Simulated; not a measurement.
# ScV2O8K3, a composed functional: a self-consistent calculation at fixed positions

Program: an electronic-structure code (development build), plane waves with its own PAW datasets. The cell is strained, with displaced atoms. It was generated, and needn't be a real material.

## Input

Lengths are in Å, energies in eV and positions fractional. Keys for the starting density, mixing and convergence are left out.

```yaml
crystal:
  lattice:
    - [5.84227226, -0.08820081, 0.05167416]
    - [-2.99752032, 5.00297255, -0.12294556]
    - [0.06701198, -0.1454137, 7.51589509]
  atoms:
    - { symbol: Sc, position: [0.01317713, 0.97168539, 0.49606155] }
    - { symbol: V, position: [0.66837977, 0.35329102, 0.7605102] }
    - { symbol: V, position: [0.33463409, 0.66165268, 0.25307933] }
    - { symbol: O, position: [0.64946413, 0.31382074, 0.94833123] }
    - { symbol: O, position: [0.35211809, 0.69828525, 0.03883278] }
    - { symbol: O, position: [0.33786338, 0.17141222, 0.67337528] }
    - { symbol: O, position: [0.84417959, 0.17319416, 0.67655635] }
    - { symbol: O, position: [0.83152327, 0.65076157, 0.6677142] }
    - { symbol: O, position: [0.18616051, 0.35116552, 0.34179064] }
    - { symbol: O, position: [0.16328251, 0.84658492, 0.33466857] }
    - { symbol: O, position: [0.67126167, 0.82689808, 0.32650647] }
    - { symbol: K, position: [0.64291746, 0.33918308, 0.32678701] }
    - { symbol: K, position: [0.35367701, 0.66941469, 0.68272987] }
    - { symbol: K, position: [0.98017733, 0.98589458, 0.01781751] }
kpoints:
  mp_grid: { grid: [4, 4, 3], shift: [0.0, 0.5, 0.0] }
magnetization:
  spin_polarized: false
scf:
  occupations: { method: methfessel_paxton, width: 0.0479 }
  lower_state_search: "off"
hamiltonian:
  pseudopotentials: { kind: paw }
  xc: { exchange: r2scan, correlation: pbe }
basis:
  ecutwfc: 500
```

## Result

- Free energy: -17165.7808 eV per cell, -1226.1272 eV per atom (its zero depends on the PAW datasets)
- Energy extrapolated to zero smearing: -17165.7808 eV per cell
- Valence electrons: 112
- k-points at the start of the run: 24
- Spin: not polarised

Electrons near each atom are the smooth valence density's integral over a sphere (radii in Å: Sc 1.40, V 1.40, O 0.95, K 1.40). The spheres may overlap, only waves up to 11 Å⁻¹ are summed, and the values aren't ionic charges.

| Atom | Electrons |
|---|---|
| Sc 1 | 10.17 |
| V 2 | 15.76 |
| V 3 | 14.53 |
| O 4 | 6.13 |
| O 5 | 5.75 |
| O 6 | 5.77 |
| O 7 | 5.66 |
| O 8 | 5.86 |
| O 9 | 5.77 |
| O 10 | 5.81 |
| O 11 | 5.75 |
| K 12 | 7.87 |
| K 13 | 7.87 |
| K 14 | 7.81 |

Long-wave Fourier components of the smooth valence density, as its integral over the cell times exp(-iG·r), in electrons:

| h k l | d, Å | Re | Im |
|---|---|---|---|
| 0 0 1 | 7.511 | -14.2 | 0.05 |
| 1 -1 0 | 5.098 | 1.14 | -3.28 |
| 1 0 0 | 4.966 | -4.93 | -0.02 |
| 0 1 0 | 4.954 | -3.10 | 2.64 |
| 1 -1 1 | 4.288 | 9.35 | 0.33 |
| 0 1 -1 | 4.211 | -22.2 | 1.22 |
| 1 -1 -1 | 4.152 | -24.6 | 4.05 |
| 1 0 -1 | 4.152 | 11.1 | 2.82 |
| 1 0 1 | 4.133 | -24.9 | 2.09 |
| 0 1 1 | 4.064 | 14.0 | -2.96 |
| 0 0 2 | 3.755 | -20.5 | 2.29 |
| 1 -1 2 | 3.075 | 19.7 | -1.86 |
| 0 1 -2 | 3.050 | 12.8 | 3.29 |
| 1 0 -2 | 3.003 | 20.0 | 1.54 |

This state isn't known to be the ground state.
